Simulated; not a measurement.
# Rh6As4Dy, LDA: a self-consistent calculation at fixed positions

Program: an electronic-structure code (development build), plane waves with its own PAW datasets. The cell is a known structure type with other elements put in, at an estimated volume. It was generated, and needn't be a real material.

## Input

Lengths are in Å, energies in eV and positions fractional. Keys for the starting density, mixing and convergence are left out.

```yaml
crystal:
  lattice:
    - [7.15481, 0.0, 0.0]
    - [-3.577405, 6.196248, 0.0]
    - [0.0, 0.0, 3.727332]
  atoms:
    - { symbol: Rh, position: [0.1996, 0.8004, 0.5] }
    - { symbol: Rh, position: [0.6008, 0.8004, 0.5] }
    - { symbol: Rh, position: [0.1996, 0.3992, 0.5] }
    - { symbol: As, position: [0.8119, 0.1881, 0.5] }
    - { symbol: As, position: [0.3762, 0.1881, 0.5] }
    - { symbol: As, position: [0.8119, 0.6238, 0.5] }
    - { symbol: As, position: [0.3333, 0.6667, 0.0] }
    - { symbol: Dy, position: [0.0, 0.0, 0.0] }
    - { symbol: Rh, position: [0.5345, 0.4655, 0.0] }
    - { symbol: Rh, position: [0.931, 0.4655, 0.0] }
    - { symbol: Rh, position: [0.5345, 0.069, 0.0] }
kpoints:
  mp_grid: { grid: [3, 3, 5], shift: [0.0, 0.0, 0.0] }
magnetization:
  spin_polarized: false
scf:
  occupations: { method: fermi_dirac, width: 0.0168 }
  lower_state_search: "off"
hamiltonian:
  pseudopotentials: { kind: paw }
  xc: lda
basis:
  ecutwfc: 420
```

## Result

- Free energy: -67161.3210 eV per cell, -6105.5746 eV per atom (its zero depends on the PAW datasets)
- Energy extrapolated to zero smearing: -67161.2768 eV per cell
- Valence electrons: 182
- k-points at the start of the run: 12
- Spin: not polarised

Electrons near each atom are the smooth valence density's integral over a sphere (radii in Å: Rh 1.40, As 1.40, Dy 1.40). The spheres may overlap, only waves up to 11 Å⁻¹ are summed, and the values aren't ionic charges.

| Atom | Electrons |
|---|---|
| Rh 1 | 16.60 |
| Rh 2 | 16.60 |
| Rh 3 | 16.60 |
| As 4 | 14.56 |
| As 5 | 14.56 |
| As 6 | 14.56 |
| As 7 | 14.77 |
| Dy 8 | 18.01 |
| Rh 9 | 16.50 |
| Rh 10 | 16.50 |
| Rh 11 | 16.50 |

Long-wave Fourier components of the smooth valence density, as its integral over the cell times exp(-iG·r), in electrons:

| h k l | d, Å | Re | Im |
|---|---|---|---|
| 1 0 0 | 6.196 | -7.08 | -3.13 |
| 0 1 0 | 6.196 | -7.08 | 3.13 |
| 1 -1 0 | 6.196 | -7.09 | 3.12 |
| 0 0 1 | 3.727 | -8.22 | 0.00 |
| 1 1 0 | 3.577 | 1.09 | 0.00 |
| 2 -1 0 | 3.577 | 1.09 | 0.01 |
| 1 -2 0 | 3.577 | 1.09 | 0.01 |
| 1 0 1 | 3.194 | -2.25 | 3.31 |
| 1 0 -1 | 3.194 | -2.25 | 3.31 |
| 0 1 1 | 3.194 | -2.25 | -3.31 |
| 0 1 -1 | 3.194 | -2.25 | -3.31 |
| 1 -1 1 | 3.194 | -2.25 | -3.32 |
| 1 -1 -1 | 3.194 | -2.25 | -3.32 |
| 2 0 0 | 3.098 | 6.02 | 8.99 |

This state isn't known to be the ground state.
